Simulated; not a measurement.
# O4Al2Rb2, PBE: a self-consistent calculation at fixed positions

Program: an electronic-structure code (development build), plane waves with its own PAW datasets. The cell is strained, with displaced atoms. It was generated, and needn't be a real material.

## Input

Lengths are in Å, energies in eV and positions fractional. Keys for the starting density, mixing and convergence are left out.

```yaml
crystal:
  lattice:
    - [0.061995, 3.969099, 3.98539]
    - [3.980641, -0.066336, 4.113721]
    - [4.057398, 4.174186, -0.143092]
  atoms:
    - { symbol: O, position: [0.109932, 0.156004, 0.121234] }
    - { symbol: O, position: [0.629501, 0.137728, 0.102361] }
    - { symbol: O, position: [0.132202, 0.134973, 0.61961] }
    - { symbol: O, position: [0.103206, 0.643746, 0.132656] }
    - { symbol: Al, position: [0.001594, 0.994737, 0.014473] }
    - { symbol: Al, position: [0.262993, 0.261853, 0.233446] }
    - { symbol: Rb, position: [0.511831, 0.483554, 0.494796] }
    - { symbol: Rb, position: [0.768979, 0.758818, 0.761862] }
kpoints:
  mp_grid: { grid: [4, 4, 4], shift: [0.0, 0.0, 0.5] }
magnetization:
  spin_polarized: false
scf:
  occupations: { method: fermi_dirac }
  lower_state_search: "off"
hamiltonian:
  pseudopotentials: { kind: paw }
  xc: pbe
basis:
  ecutwfc: 420
```

## Result

- Free energy: -9888.9262 eV per cell, -1236.1158 eV per atom (its zero depends on the PAW datasets)
- Energy extrapolated to zero smearing: -9888.9262 eV per cell
- Valence electrons: 48
- k-points at the start of the run: 32
- Spin: not polarised

Electrons near each atom are the smooth valence density's integral over a sphere (radii in Å: O 0.95, Al 1.40, Rb 1.40). The spheres may overlap, only waves up to 11 Å⁻¹ are summed, and the values aren't ionic charges.

| Atom | Electrons |
|---|---|
| O 1 | 5.82 |
| O 2 | 5.88 |
| O 3 | 5.69 |
| O 4 | 5.82 |
| Al 5 | 4.59 |
| Al 6 | 4.42 |
| Rb 7 | 7.46 |
| Rb 8 | 7.46 |

Long-wave Fourier components of the smooth valence density, as the integral over the cell of the density times exp(-iG·r), in electrons:

| h k l | d, Å | Re | Im |
|---|---|---|---|
| 0 0 1 | 4.860 | 3.90 | -2.96 |
| 0 1 0 | 4.738 | 2.39 | -4.46 |
| 1 1 1 | 4.644 | 1.54 | 2.77 |
| 1 0 0 | 4.548 | 4.45 | -1.71 |
| 1 1 0 | 4.114 | -0.55 | 1.36 |
| 1 0 1 | 4.096 | 0.66 | 0.79 |
| 0 1 1 | 3.986 | 0.45 | 1.38 |
| 0 1 -1 | 3.003 | 8.95 | -0.88 |
| 1 1 2 | 2.907 | 8.42 | -0.07 |
| 1 0 -1 | 2.866 | 8.44 | 1.64 |
| 1 2 1 | 2.860 | 8.32 | 0.50 |
| 2 1 1 | 2.812 | 7.79 | -1.64 |
| 1 -1 0 | 2.809 | 7.99 | -0.98 |
| 1 0 2 | 2.536 | -9.86 | -8.61 |

This state isn't known to be the ground state.
